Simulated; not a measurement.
# Pb2Ti2O6, r2SCAN: a self-consistent calculation at fixed positions

Program: an electronic-structure code (development build), plane waves with its own PAW datasets. The cell matches entry 2107524 of the Crystallography Open Database, at 1.024 times its volume per atom.

## Input

Lengths are in Å, energies in eV and positions fractional. Keys for the starting density, mixing and convergence are left out.

```yaml
crystal:
  lattice:
    - [7.90527688, 0.0, 0.0]
    - [0.0, 3.95263844, 0.0]
    - [0.0, 0.0, 4.13549749]
  atoms:
    - { symbol: Pb, position: [0.0, 0.0, 0.0] }
    - { symbol: Pb, position: [0.5, 0.0, 0.0] }
    - { symbol: Ti, position: [0.25, 0.5, 0.5325] }
    - { symbol: Ti, position: [0.75, 0.5, 0.5325] }
    - { symbol: O, position: [0.25, 0.5, 0.096] }
    - { symbol: O, position: [0.75, 0.5, 0.096] }
    - { symbol: O, position: [0.25, 0.0, 0.596] }
    - { symbol: O, position: [0.75, 0.0, 0.596] }
    - { symbol: O, position: [0.0, 0.5, 0.596] }
    - { symbol: O, position: [0.5, 0.5, 0.596] }
kpoints:
  mp_grid: { grid: [3, 5, 4], shift: [0.0, 0.5, 0.0] }
magnetization:
  spin_polarized: true
scf:
  occupations: { method: fermi_dirac }
hamiltonian:
  pseudopotentials: { kind: paw }
  xc: r2scan
basis:
  ecutwfc: 500
```

## Result

- Free energy: -32271.6688 eV per cell, -3227.1669 eV per atom (its zero depends on the PAW datasets)
- Energy extrapolated to zero smearing: -32271.6688 eV per cell
- Valence electrons: 88
- k-points at the start of the run: 18
- Spin: collinear, with every site's spin moment under 0.01 μB

Electrons near each atom are the smooth valence density's integral over a sphere (radii in Å: Pb 1.40, Ti 1.40, O 0.95). The spheres may overlap, only waves up to 11 Å⁻¹ are summed, and the values aren't ionic charges.

| Atom | Electrons |
|---|---|
| Pb 1 | 11.78 |
| Pb 2 | 11.78 |
| Ti 3 | 11.80 |
| Ti 4 | 11.80 |
| O 5 | 5.71 |
| O 6 | 5.71 |
| O 7 | 5.72 |
| O 8 | 5.72 |
| O 9 | 5.72 |
| O 10 | 5.72 |

Long-wave Fourier components of the smooth valence density, as its integral over the cell times exp(-iG·r), in electrons:

| h k l | d, Å | Re | Im |
|---|---|---|---|
| 0 0 1 | 4.136 | -6.54 | 9.35 |
| 0 1 0 | 3.953 | -8.66 | 0.00 |
| 2 0 0 | 3.953 | -8.66 | 0.00 |
| 0 1 1 | 2.857 | 20.4 | 2.18 |
| 0 1 -1 | 2.857 | 20.4 | -2.18 |
| 2 0 1 | 2.857 | 20.4 | 2.18 |
| 2 0 -1 | 2.857 | 20.4 | -2.18 |
| 2 1 0 | 2.795 | 18.6 | 0.00 |
| 2 -1 0 | 2.795 | 18.6 | 0.00 |
| 2 1 1 | 2.316 | 17.9 | -10.2 |
| 2 1 -1 | 2.316 | 17.9 | 10.2 |
| 2 -1 1 | 2.316 | 17.9 | -10.2 |
| 2 -1 -1 | 2.316 | 17.9 | 10.2 |
| 0 0 2 | 2.068 | 25.0 | -21.9 |

This state isn't known to be the ground state.
